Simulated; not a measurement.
# Co2Ga2, PBE: a self-consistent calculation at fixed positions

Program: an electronic-structure code (development build), plane waves with its own PAW datasets. The cell is a known structure type with other elements put in, at an estimated volume, with no exact symmetry. It was generated, and needn't be a real material.

## Input

Lengths are in Å, energies in eV and positions fractional. Keys for the starting density, mixing and convergence are left out.

```yaml
crystal:
  lattice:
    - [5.83364, -0.029626, -0.007114]
    - [-0.014813, 2.781484, -0.016105]
    - [-0.003557, -0.016105, 2.897857]
  atoms:
    - { symbol: Co, position: [0.468622, 0.954553, 0.922426], spin: 2.48, spin_axis: [0.0, 0.0, 1.0] }
    - { symbol: Ga, position: [0.2506985, 0.543792, 0.55168] }
    - { symbol: Co, position: [0.968622, 0.954553, 0.922426], spin: 2.48, spin_axis: [0.86436, 0.0, 0.50287] }
    - { symbol: Ga, position: [0.7506985, 0.543792, 0.55168] }
kpoints:
  mp_grid: { grid: [3, 6, 6], shift: [0.5, 0.5, 0.0] }
magnetization:
  noncollinear: true
  spin_orbit: false
scf:
  occupations: { method: fermi_dirac, width: 0.1027 }
hamiltonian:
  pseudopotentials: { kind: paw }
  xc: pbe
basis:
  ecutwfc: 420
```

## Result

The moments were held by a constraint that the input above leaves out: spin_locking {"lock_directions": true}.

- Free energy: -17817.1990 eV per cell, -4454.2997 eV per atom (its zero depends on the PAW datasets)
- Energy extrapolated to zero smearing: -17817.1617 eV per cell
- Valence electrons: 60
- k-points at the start of the run: 54
- Spin: spinor wavefunctions, with every site's spin moment under 0.01 μB

Electrons near each atom are the smooth valence density's integral over a sphere (radii in Å: Co 1.39, Ga 1.40). The spheres may overlap, only waves up to 11 Å⁻¹ are summed, and the values aren't ionic charges.

| Atom | Electrons |
|---|---|
| Co 1 | 17.22 |
| Ga 2 | 12.83 |
| Co 3 | 17.22 |
| Ga 4 | 12.83 |

Long-wave Fourier components of the smooth valence density, as its integral over the cell times exp(-iG·r), in electrons:

| h k l | d, Å | Re | Im |
|---|---|---|---|
| 2 0 0 | 2.917 | 5.15 | 9.84 |
| 0 0 1 | 2.898 | 5.06 | 17.5 |
| 0 1 0 | 2.781 | 6.55 | 11.7 |
| 2 0 -1 | 2.058 | 33.0 | 2.57 |
| 2 0 1 | 2.053 | 25.7 | 10.5 |
| 2 -1 0 | 2.023 | 32.6 | 5.77 |
| 0 1 -1 | 2.018 | 32.8 | -3.18 |
| 2 1 0 | 2.002 | 28.1 | 8.15 |
| 0 1 1 | 1.995 | 24.9 | 5.53 |
| 2 -1 1 | 1.664 | 1.47 | 9.72 |
| 2 1 -1 | 1.655 | 3.90 | 2.58 |
| 2 -1 -1 | 1.654 | 5.05 | -12.5 |
| 2 1 1 | 1.640 | -3.39 | 21.2 |
| 4 0 0 | 1.458 | 20.0 | 9.51 |
